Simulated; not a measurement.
# Br4Cu4Se4Hg4, PBE: a self-consistent calculation at fixed positions

Program: an electronic-structure code (development build), plane waves with its own PAW datasets. The cell is strained, with displaced atoms. It was generated, and needn't be a real material.

## Input

Lengths are in Å, energies in eV and positions fractional. Keys for the starting density, mixing and convergence are left out.

```yaml
crystal:
  lattice:
    - [10.103473, -0.055387, 0.131155]
    - [-0.023412, 4.299788, 0.013768]
    - [0.119005, 0.029554, 9.337895]
  atoms:
    - { symbol: Br, position: [0.235275, 0.053279, 0.455487] }
    - { symbol: Br, position: [0.744532, 0.04141, 0.556997] }
    - { symbol: Cu, position: [0.108978, 0.077203, 0.254595] }
    - { symbol: Cu, position: [0.391459, 0.042506, 0.205029] }
    - { symbol: Cu, position: [0.598205, 0.954335, 0.775734] }
    - { symbol: Cu, position: [0.894614, 0.984261, 0.794954] }
    - { symbol: Br, position: [0.272509, 0.997337, 0.034778] }
    - { symbol: Br, position: [0.753882, 0.03308, 0.998283] }
    - { symbol: Se, position: [0.028802, 0.485382, 0.774254] }
    - { symbol: Se, position: [0.472081, 0.514596, 0.783351] }
    - { symbol: Se, position: [0.506494, 0.480564, 0.229169] }
    - { symbol: Se, position: [0.994511, 0.50121, 0.242319] }
    - { symbol: Hg, position: [0.283466, 0.485804, 0.784845] }
    - { symbol: Hg, position: [0.749091, 0.409782, 0.20583] }
    - { symbol: Hg, position: [0.005512, 0.486353, 0.501697] }
    - { symbol: Hg, position: [0.520401, 0.511601, 0.502972] }
kpoints:
  mp_grid: { grid: [2, 4, 2], shift: [0.5, 0.0, 0.0] }
magnetization:
  spin_polarized: false
scf:
  occupations: { method: fermi_dirac }
  lower_state_search: "off"
hamiltonian:
  pseudopotentials: { kind: paw }
  xc: pbe
basis:
  ecutwfc: 420
```

## Result

- Free energy: -114761.7362 eV per cell, -7172.6085 eV per atom (its zero depends on the PAW datasets)
- Energy extrapolated to zero smearing: -114761.7310 eV per cell
- Valence electrons: 248
- k-points at the start of the run: 8
- Spin: not polarised

Electrons near each atom are the smooth valence density's integral over a sphere (radii in Å: Br 1.40, Cu 1.40, Se 1.40, Hg 1.40). The spheres may overlap, only waves up to 11 Å⁻¹ are summed, and the values aren't ionic charges.

| Atom | Electrons |
|---|---|
| Br 1 | 6.15 |
| Br 2 | 6.08 |
| Cu 3 | 18.74 |
| Cu 4 | 18.99 |
| Cu 5 | 18.44 |
| Cu 6 | 18.41 |
| Br 7 | 6.45 |
| Br 8 | 6.20 |
| Se 9 | 15.08 |
| Se 10 | 16.37 |
| Se 11 | 15.18 |
| Se 12 | 15.27 |
| Hg 13 | 19.29 |
| Hg 14 | 18.68 |
| Hg 15 | 18.62 |
| Hg 16 | 18.53 |

Long-wave Fourier components of the smooth valence density, as its integral over the cell times exp(-iG·r), in electrons:

| h k l | d, Å | Re | Im |
|---|---|---|---|
| 1 0 0 | 10.101 | -4.81 | -3.30 |
| 0 0 1 | 9.335 | -7.10 | -0.65 |
| 1 0 1 | 6.946 | -14.0 | -4.24 |
| 1 0 -1 | 6.769 | 0.65 | 5.89 |
| 2 0 0 | 5.050 | 50.6 | 1.71 |
| 0 0 2 | 4.668 | -91.3 | 5.84 |
| 2 0 1 | 4.491 | -36.1 | 19.3 |
| 2 0 -1 | 4.395 | -22.1 | 13.1 |
| 0 1 0 | 4.300 | -31.2 | -20.7 |
| 1 0 2 | 4.279 | 8.24 | 17.4 |
| 1 0 -2 | 4.196 | -4.49 | -3.65 |
| 1 -1 0 | 3.972 | 5.62 | 11.8 |
| 1 1 0 | 3.940 | -2.09 | -3.78 |
| 0 1 1 | 3.915 | 2.44 | -2.21 |

This state isn't known to be the ground state.
